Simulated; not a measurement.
# Mg6C4, PBE: a self-consistent calculation at fixed positions

Program: an electronic-structure code (development build), plane waves with its own PAW datasets. The cell is a known structure type with other elements put in, at an estimated volume. It was generated, and needn't be a real material.

## Input

Lengths are in Å, energies in eV and positions fractional. Keys for the starting density, mixing and convergence are left out.

```yaml
crystal:
  lattice:
    - [5.456442, 0.0, 0.0]
    - [0.0, 5.456442, 0.0]
    - [0.0, 0.0, 5.456442]
  atoms:
    - { symbol: Mg, position: [0.0, 0.5, 0.5] }
    - { symbol: Mg, position: [0.0, 0.5, 0.0] }
    - { symbol: Mg, position: [0.5, 0.0, 0.5] }
    - { symbol: Mg, position: [0.0, 0.0, 0.5] }
    - { symbol: Mg, position: [0.5, 0.0, 0.0] }
    - { symbol: Mg, position: [0.5, 0.5, 0.0] }
    - { symbol: C, position: [0.25, 0.25, 0.25] }
    - { symbol: C, position: [0.25, 0.75, 0.75] }
    - { symbol: C, position: [0.75, 0.75, 0.25] }
    - { symbol: C, position: [0.75, 0.25, 0.75] }
kpoints:
  mp_grid: { grid: [4, 4, 4], shift: [0.0, 0.0, 0.0] }
magnetization:
  spin_polarized: false
scf:
  occupations: { method: fermi_dirac, width: 0.1462 }
  lower_state_search: "off"
hamiltonian:
  pseudopotentials: { kind: paw }
  xc: pbe
basis:
  ecutwfc: 420
```

## Result

- Free energy: -12538.1714 eV per cell, -1253.8171 eV per atom (its zero depends on the PAW datasets)
- Energy extrapolated to zero smearing: -12538.0085 eV per cell
- Valence electrons: 76
- k-points at the start of the run: 10
- Spin: not polarised

Electrons near each atom are the smooth valence density's integral over a sphere (radii in Å: Mg 1.40, C 1.06). The spheres may overlap, only waves up to 11 Å⁻¹ are summed, and the values aren't ionic charges.

| Atom | Electrons |
|---|---|
| Mg 1 | 9.17 |
| Mg 2 | 9.17 |
| Mg 3 | 9.17 |
| Mg 4 | 9.17 |
| Mg 5 | 9.17 |
| Mg 6 | 9.17 |
| C 7 | 3.47 |
| C 8 | 3.47 |
| C 9 | 3.47 |
| C 10 | 3.47 |

Long-wave Fourier components of the smooth valence density, as its integral over the cell times exp(-iG·r), in electrons:

| h k l | d, Å | Re | Im |
|---|---|---|---|
| 0 1 1 | 3.858 | -15.7 | 0.00 |
| 0 1 -1 | 3.858 | -15.7 | 0.00 |
| 1 0 1 | 3.858 | -15.7 | 0.00 |
| 1 0 -1 | 3.858 | -15.7 | 0.00 |
| 1 1 0 | 3.858 | -15.7 | 0.00 |
| 1 -1 0 | 3.858 | -15.7 | 0.00 |
| 1 1 1 | 3.150 | 0.00 | 10.2 |
| 1 1 -1 | 3.150 | 0.00 | -10.2 |
| 1 -1 1 | 3.150 | 0.00 | -10.2 |
| 1 -1 -1 | 3.150 | 0.00 | 10.2 |
| 0 0 2 | 2.728 | 32.5 | 0.00 |
| 0 2 0 | 2.728 | 32.5 | 0.00 |
| 2 0 0 | 2.728 | 32.5 | 0.00 |
| 1 2 1 | 2.228 | -12.0 | 0.00 |

This state isn't known to be the ground state.
